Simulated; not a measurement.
# InSiTe3, a composed functional: a self-consistent calculation at fixed positions

Program: an electronic-structure code (development build), plane waves with its own PAW datasets. The cell is strained, with displaced atoms. It was generated, and needn't be a real material.

## Input

Lengths are in Å, energies in eV and positions fractional. Keys for the starting density, mixing and convergence are left out.

```yaml
crystal:
  lattice:
    - [3.541108, 6.131932, 0.001989]
    - [-3.479786, 6.096527, 0.025674]
    - [-0.023883, 0.016105, 7.127157]
  atoms:
    - { symbol: In, position: [0.292711, 0.342682, 0.536046] }
    - { symbol: Si, position: [0.979082, 0.994856, 0.358449] }
    - { symbol: Te, position: [0.018048, 0.636421, 0.229504] }
    - { symbol: Te, position: [0.381746, 0.941518, 0.235502] }
    - { symbol: Te, position: [0.647376, 0.355803, 0.212259] }
kpoints:
  mp_grid: { grid: [3, 3, 3], shift: [0.0, 0.0, 0.0] }
magnetization:
  spin_polarized: false
scf:
  occupations: { method: tetrahedron }
  lower_state_search: "off"
hamiltonian:
  pseudopotentials: { kind: paw }
  xc: { exchange: { rpbe: 0.28, b88: 0.72 }, correlation: lda }
basis:
  ecutwfc: 420
```

## Result

- Free energy: -27494.1289 eV per cell, -5498.8258 eV per atom (its zero depends on the PAW datasets)
- Valence electrons: 65
- k-points at the start of the run: 14
- Spin: not polarised

Electrons near each atom are the smooth valence density's integral over a sphere (radii in Å: In 1.40, Si 1.40, Te 1.40). The spheres may overlap, only waves up to 11 Å⁻¹ are summed, and the values aren't ionic charges.

| Atom | Electrons |
|---|---|
| In 1 | 11.30 |
| Si 2 | 2.98 |
| Te 3 | 14.07 |
| Te 4 | 13.96 |
| Te 5 | 13.99 |

Long-wave Fourier components of the smooth valence density, as the integral over the cell of the density times exp(-iG·r), in electrons:

| h k l | d, Å | Re | Im |
|---|---|---|---|
| 0 0 1 | 7.127 | -6.61 | -42.2 |
| 1 0 0 | 6.115 | -4.89 | -10.1 |
| 1 1 0 | 6.114 | -4.62 | 7.49 |
| 0 1 0 | 6.062 | -7.83 | -4.60 |
| 1 1 1 | 4.651 | 4.03 | -10.1 |
| 1 0 -1 | 4.649 | -2.02 | 8.80 |
| 0 1 1 | 4.636 | 8.42 | 8.36 |
| 1 0 1 | 4.633 | 2.55 | 12.3 |
| 1 1 -1 | 4.630 | 9.12 | -4.44 |
| 0 1 -1 | 4.599 | -4.02 | 6.30 |
| 0 0 2 | 3.563 | -23.0 | -11.7 |
| 2 1 0 | 3.541 | -5.01 | 32.6 |
| 1 -1 0 | 3.510 | -10.8 | -18.7 |
| 1 2 0 | 3.510 | -0.46 | -27.7 |

This state isn't known to be the ground state.
